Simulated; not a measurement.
# Th4S8, a composed functional +U: a self-consistent calculation at fixed positions

Program: an electronic-structure code (development build), plane waves with its own PAW datasets. The cell is a known structure type with other elements put in, then strained and with its atoms displaced. It was generated, and needn't be a real material.

## Input

Lengths are in Å, energies in eV and positions fractional. Keys for the starting density, mixing and convergence are left out.

```yaml
crystal:
  lattice:
    - [8.564577, 0.04168, 0.128189]
    - [0.034994, 7.58665, 0.14237]
    - [0.06251, 0.082691, 4.347816]
  atoms:
    - { symbol: Th, position: [0.116226, 0.257083, 0.288587] }
    - { symbol: Th, position: [0.878708, 0.750649, 0.77081] }
    - { symbol: Th, position: [0.628861, 0.226717, 0.760271] }
    - { symbol: Th, position: [0.375782, 0.74238, 0.280787] }
    - { symbol: S, position: [0.084718, 0.884526, 0.226755] }
    - { symbol: S, position: [0.930775, 0.122274, 0.732846] }
    - { symbol: S, position: [0.560705, 0.637133, 0.756891] }
    - { symbol: S, position: [0.435319, 0.371633, 0.242118] }
    - { symbol: S, position: [0.830794, 0.482056, 0.273898] }
    - { symbol: S, position: [0.18892, 0.544169, 0.740253] }
    - { symbol: S, position: [0.328117, 0.02764, 0.758913] }
    - { symbol: S, position: [0.681435, 0.995088, 0.295715] }
kpoints:
  mp_grid: { grid: [2, 3, 4], shift: [0.5, 0.5, 0.0] }
magnetization:
  spin_polarized: false
scf:
  occupations: { method: fermi_dirac }
  lower_state_search: "off"
hamiltonian:
  pseudopotentials: { kind: paw }
  xc:
    exchange: { pbe: { weight: 1.0, kappa: 0.522, mu: 0.125 } }
    correlation: lda
  hubbard:
    projectors: all-electron-ortho-atomic
    sites: [{ species: Th, l: f, u_eff: 3.87 }]
basis:
  ecutwfc: 420
```

## Result

- Free energy: -59767.4000 eV per cell, -4980.6167 eV per atom (its zero depends on the PAW datasets)
- Energy extrapolated to zero smearing: -59767.3996 eV per cell
- Valence electrons: 96
- k-points at the start of the run: 12
- Spin: not polarised

Electrons near each atom are the smooth valence density's integral over a sphere (radii in Å: Th 1.40, S 1.32). The spheres may overlap, only waves up to 11 Å⁻¹ are summed, and the values aren't ionic charges.

| Atom | Electrons |
|---|---|
| Th 1 | 8.38 |
| Th 2 | 8.35 |
| Th 3 | 8.41 |
| Th 4 | 8.43 |
| S 5 | 5.51 |
| S 6 | 5.60 |
| S 7 | 5.50 |
| S 8 | 5.48 |
| S 9 | 5.36 |
| S 10 | 5.37 |
| S 11 | 5.34 |
| S 12 | 5.42 |

Eigenvalues of the Hubbard occupation matrices (for one spin):

- Th 1 5f: 0.01 0.02 0.02 0.03 0.03 0.05 0.06
- Th 2 5f: 0.02 0.02 0.03 0.03 0.03 0.04 0.05
- Th 3 5f: 0.01 0.02 0.03 0.04 0.04 0.05 0.06
- Th 4 5f: 0.02 0.02 0.03 0.03 0.04 0.05 0.06

Long-wave Fourier components of the smooth valence density, as its integral over the cell times exp(-iG·r), in electrons:

| h k l | d, Å | Re | Im |
|---|---|---|---|
| 1 0 0 | 8.562 | 0.04 | -0.36 |
| 0 1 0 | 7.582 | 1.37 | 0.24 |
| 1 1 0 | 5.701 | 4.87 | 1.19 |
| 1 -1 0 | 5.652 | 1.49 | 1.76 |
| 0 0 1 | 4.344 | -2.95 | 0.45 |
| 2 0 0 | 4.281 | 1.31 | 0.71 |
| 1 0 1 | 3.920 | -9.01 | 0.04 |
| 0 1 1 | 3.832 | -1.18 | 2.82 |
| 1 0 -1 | 3.829 | 8.28 | 1.07 |
| 0 2 0 | 3.791 | -8.18 | -3.82 |
| 2 1 0 | 3.742 | -12.4 | -2.31 |
| 2 -1 0 | 3.714 | 11.4 | -1.28 |
| 0 1 -1 | 3.710 | 1.06 | -0.37 |
| 1 1 1 | 3.537 | -6.34 | 1.21 |

This state isn't known to be the ground state.
